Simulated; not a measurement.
# Mo3V, HSE06: a self-consistent calculation at fixed positions

Program: an electronic-structure code (development build), plane waves with its own PAW datasets. The cell is a known structure type with other elements put in, then strained and with its atoms displaced. It was generated, and needn't be a real material.

## Input

Lengths are in Å, energies in eV and positions fractional. Keys for the starting density, mixing and convergence are left out.

```yaml
crystal:
  lattice:
    - [-0.013963, 3.596338, -0.003086]
    - [3.653182, -0.013963, -0.018574]
    - [1.841515, 1.794827, -4.302406]
  atoms:
    - { symbol: Mo, position: [0.512879, 0.504824, 0.979113] }
    - { symbol: V, position: [0.991717, 0.994104, 0.984451] }
    - { symbol: Mo, position: [0.713009, 0.218741, 0.533028] }
    - { symbol: Mo, position: [0.277823, 0.744376, 0.488604] }
kpoints:
  mp_grid: { grid: [3, 3, 3], shift: [0, 0, 0] }
magnetization:
  spin_polarized: false
scf:
  occupations: { method: gaussian, width: 0.016 }
hamiltonian:
  pseudopotentials: { kind: paw }
  xc: hse06
basis:
  ecutwfc: 420
```

## Result

The hybrid ran on the mesh above. Its free energy and density were then corrected to a 5×5×4 mesh, by adding the change that a PBE run showed between the two meshes.

- Free energy: -17782.9811 eV per cell, -4445.7453 eV per atom (its zero depends on the PAW datasets)
- Valence electrons: 55
- k-points at the start of the run: 14
- Spin: not polarised

Electrons near each atom are the smooth valence density's integral over a sphere (radii in Å: Mo 1.40, V 1.40). The spheres may overlap, only waves up to 11 Å⁻¹ are summed, and the values aren't ionic charges.

| Atom | Electrons |
|---|---|
| Mo 1 | 13.10 |
| V 2 | 12.75 |
| Mo 3 | 13.22 |
| Mo 4 | 13.17 |

Long-wave Fourier components of the smooth valence density, as its integral over the cell times exp(-iG·r), in electrons:

| h k l | d, Å | Re | Im |
|---|---|---|---|
| 0 0 1 | 4.291 | 0.11 | 3.76 |
| 0 1 1 | 3.374 | 1.37 | 0.41 |
| 0 1 0 | 3.349 | 1.78 | 0.76 |
| 1 0 1 | 3.319 | 1.45 | 0.88 |
| 1 0 0 | 3.315 | -3.06 | 1.07 |
| 1 -1 0 | 2.573 | 1.02 | 0.91 |
| 1 1 1 | 2.553 | 0.93 | 0.51 |
| 0 1 2 | 2.264 | -0.98 | 0.31 |
| 0 1 -1 | 2.241 | -1.04 | 0.04 |
| 1 0 2 | 2.241 | 1.81 | 0.55 |
| 1 0 -1 | 2.237 | 4.81 | 1.19 |
| 1 -1 -1 | 2.212 | 21.2 | -1.64 |
| 1 1 2 | 2.202 | 21.2 | 2.62 |
| 1 -1 1 | 2.201 | 21.3 | -0.45 |

This state isn't known to be the ground state.
